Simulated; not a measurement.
# Sb2O12F2, r2SCAN: a self-consistent calculation at fixed positions

Program: an electronic-structure code (development build), plane waves with its own PAW datasets. The cell is a slab in vacuum. It was generated, and needn't be a real material.

## Input

Lengths are in Å, energies in eV and positions fractional. Keys for the starting density, mixing and convergence are left out.

```yaml
crystal:
  lattice:
    - [6.556944, 0.0, 0.0]
    - [-1.151974, -4.333336, 0.0]
    - [0.0, 0.0, 22.90708446]
  atoms:
    - { symbol: Sb, position: [0.55979, 0.292359, 0.49289142] }
    - { symbol: Sb, position: [0.33224, 0.457678, 0.62370873] }
    - { symbol: O, position: [0.917135, 0.954824, 0.49037896] }
    - { symbol: O, position: [0.981636, 0.8135, 0.62369627] }
    - { symbol: O, position: [0.931992, 0.268446, 0.49580283] }
    - { symbol: O, position: [0.958073, 0.479905, 0.62182553] }
    - { symbol: F, position: [0.228242, 0.490124, 0.42981347] }
    - { symbol: F, position: [0.747916, 0.443427, 0.37106425] }
    - { symbol: O, position: [0.708784, 0.740776, 0.48920704] }
    - { symbol: O, position: [0.189285, 0.006484, 0.6268229] }
    - { symbol: O, position: [0.128479, 0.530872, 0.48949969] }
    - { symbol: O, position: [0.752252, 0.222504, 0.62893576] }
    - { symbol: O, position: [0.300432, 0.462459, 0.5318605] }
    - { symbol: O, position: [0.591335, 0.278417, 0.58291551] }
    - { symbol: O, position: [0.090781, 0.824991, 0.4920804] }
    - { symbol: O, position: [0.799736, 0.918325, 0.62418117] }
kpoints:
  mp_grid: { grid: [3, 4, 1], shift: [0.5, 0.0, 0.0] }
magnetization:
  spin_polarized: false
scf:
  occupations: { method: fermi_dirac }
  lower_state_search: "off"
hamiltonian:
  pseudopotentials: { kind: paw }
  xc: r2scan
efield:
  axis: 3
  dipole_correction: true
  amplitude: 0.091
basis:
  ecutwfc: 500
```

## Result

- Free energy: -21386.8071 eV per cell, -1336.6754 eV per atom (its zero depends on the PAW datasets)
- Energy extrapolated to zero smearing: -21386.6672 eV per cell
- Valence electrons: 116
- k-points at the start of the run: 7
- Spin: not polarised

Electrons near each atom are the smooth valence density's integral over a sphere (radii in Å: Sb 1.40, O 0.95, F 0.96). The spheres may overlap, only waves up to 11 Å⁻¹ are summed, and the values aren't ionic charges.

| Atom | Electrons |
|---|---|
| Sb 1 | 12.96 |
| Sb 2 | 12.99 |
| O 3 | 6.00 |
| O 4 | 6.00 |
| O 5 | 5.83 |
| O 6 | 5.71 |
| F 7 | 6.62 |
| F 8 | 6.46 |
| O 9 | 5.75 |
| O 10 | 5.80 |
| O 11 | 5.77 |
| O 12 | 5.64 |
| O 13 | 5.69 |
| O 14 | 5.69 |
| O 15 | 5.87 |
| O 16 | 5.82 |

Long-wave Fourier components of the smooth valence density, as its integral over the cell times exp(-iG·r), in electrons:

| h k l | d, Å | Re | Im |
|---|---|---|---|
| 0 0 1 | 22.907 | -98.2 | 25.1 |
| 0 0 2 | 11.454 | 55.6 | -34.1 |
| 0 0 3 | 7.636 | -12.8 | 21.4 |
| 1 0 0 | 6.337 | 7.63 | 2.77 |
| 1 0 1 | 6.107 | -1.47 | 0.69 |
| 1 0 -1 | 6.107 | -10.2 | -4.45 |
| 0 0 4 | 5.727 | -7.88 | 4.41 |
| 1 0 2 | 5.545 | -3.44 | -2.48 |
| 1 0 -2 | 5.545 | 6.81 | 2.42 |
| 1 0 3 | 4.876 | 3.42 | 0.05 |
| 1 0 -3 | 4.876 | 0.33 | 2.35 |
| 0 0 5 | 4.581 | 0.15 | -27.8 |
| 0 1 0 | 4.333 | -22.8 | -14.0 |
| 0 1 1 | 4.258 | 21.5 | 15.3 |

This state isn't known to be the ground state.
